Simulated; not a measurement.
# Mn2Se4Cs4, LDA: a self-consistent calculation at fixed positions

Program: an electronic-structure code (development build), plane waves with its own PAW datasets. The cell is a slab in vacuum. It was generated, and needn't be a real material.

## Input

Lengths are in Å, energies in eV and positions fractional. Keys for the starting density, mixing and convergence are left out.

```yaml
crystal:
  lattice:
    - [6.805866, 0.0, 0.0]
    - [-3.423732, -8.096507, 0.0]
    - [0.0, 0.0, 23.06300885]
  atoms:
    - { symbol: Mn, position: [0.243997, 0.022645, 0.36855555] }
    - { symbol: Mn, position: [0.778593, 0.048741, 0.38235507] }
    - { symbol: Se, position: [0.998451, 0.911406, 0.44826445] }
    - { symbol: Se, position: [0.266123, 0.510585, 0.57199578] }
    - { symbol: Se, position: [0.66139, 0.235504, 0.40215244] }
    - { symbol: Se, position: [0.631277, 0.210633, 0.63144445] }
    - { symbol: Cs, position: [0.199201, 0.386455, 0.43188124] }
    - { symbol: Cs, position: [0.062203, 0.082433, 0.59392142] }
    - { symbol: Cs, position: [0.50317, 0.924494, 0.5075122] }
    - { symbol: Cs, position: [0.786156, 0.497927, 0.5215558] }
kpoints:
  mp_grid: { grid: [3, 3, 1], shift: [0.5, 0.5, 0.0] }
magnetization:
  spin_polarized: false
scf:
  occupations: { method: fermi_dirac }
  lower_state_search: "off"
hamiltonian:
  pseudopotentials: { kind: paw }
  xc: lda
efield:
  axis: 3
  dipole_correction: true
basis:
  ecutwfc: 420
```

## Result

- Free energy: -51230.7023 eV per cell, -5123.0702 eV per atom (its zero depends on the PAW datasets)
- Energy extrapolated to zero smearing: -51230.2120 eV per cell
- Valence electrons: 130
- k-points at the start of the run: 5
- Spin: not polarised

Electrons near each atom are the smooth valence density's integral over a sphere (radii in Å: Mn 1.40, Se 1.40, Cs 1.40). The spheres may overlap, only waves up to 11 Å⁻¹ are summed, and the values aren't ionic charges.

| Atom | Electrons |
|---|---|
| Mn 1 | 13.96 |
| Mn 2 | 14.32 |
| Se 3 | 14.94 |
| Se 4 | 14.81 |
| Se 5 | 15.13 |
| Se 6 | 14.72 |
| Cs 7 | 6.68 |
| Cs 8 | 6.67 |
| Cs 9 | 6.69 |
| Cs 10 | 6.68 |

Long-wave Fourier components of the smooth valence density, as its integral over the cell times exp(-iG·r), in electrons:

| h k l | d, Å | Re | Im |
|---|---|---|---|
| 0 0 1 | 23.063 | -107 | -13.6 |
| 0 0 2 | 11.531 | 50.6 | 20.8 |
| 0 1 0 | 8.097 | 30.1 | -32.5 |
| 0 0 3 | 7.688 | 9.11 | -18.6 |
| 0 1 1 | 7.639 | -21.0 | -0.51 |
| 0 1 -1 | 7.639 | -20.7 | 45.3 |
| 0 1 2 | 6.626 | 1.63 | 37.0 |
| 0 1 -2 | 6.626 | -2.66 | -33.8 |
| 1 -1 0 | 6.280 | -10.7 | -2.49 |
| 1 0 0 | 6.269 | 1.38 | 6.25 |
| 1 -1 1 | 6.059 | 1.02 | -4.24 |
| 1 -1 -1 | 6.059 | 11.8 | 4.35 |
| 1 0 1 | 6.049 | -0.64 | -11.6 |
| 1 0 -1 | 6.049 | -6.02 | 4.15 |

This state isn't known to be the ground state.
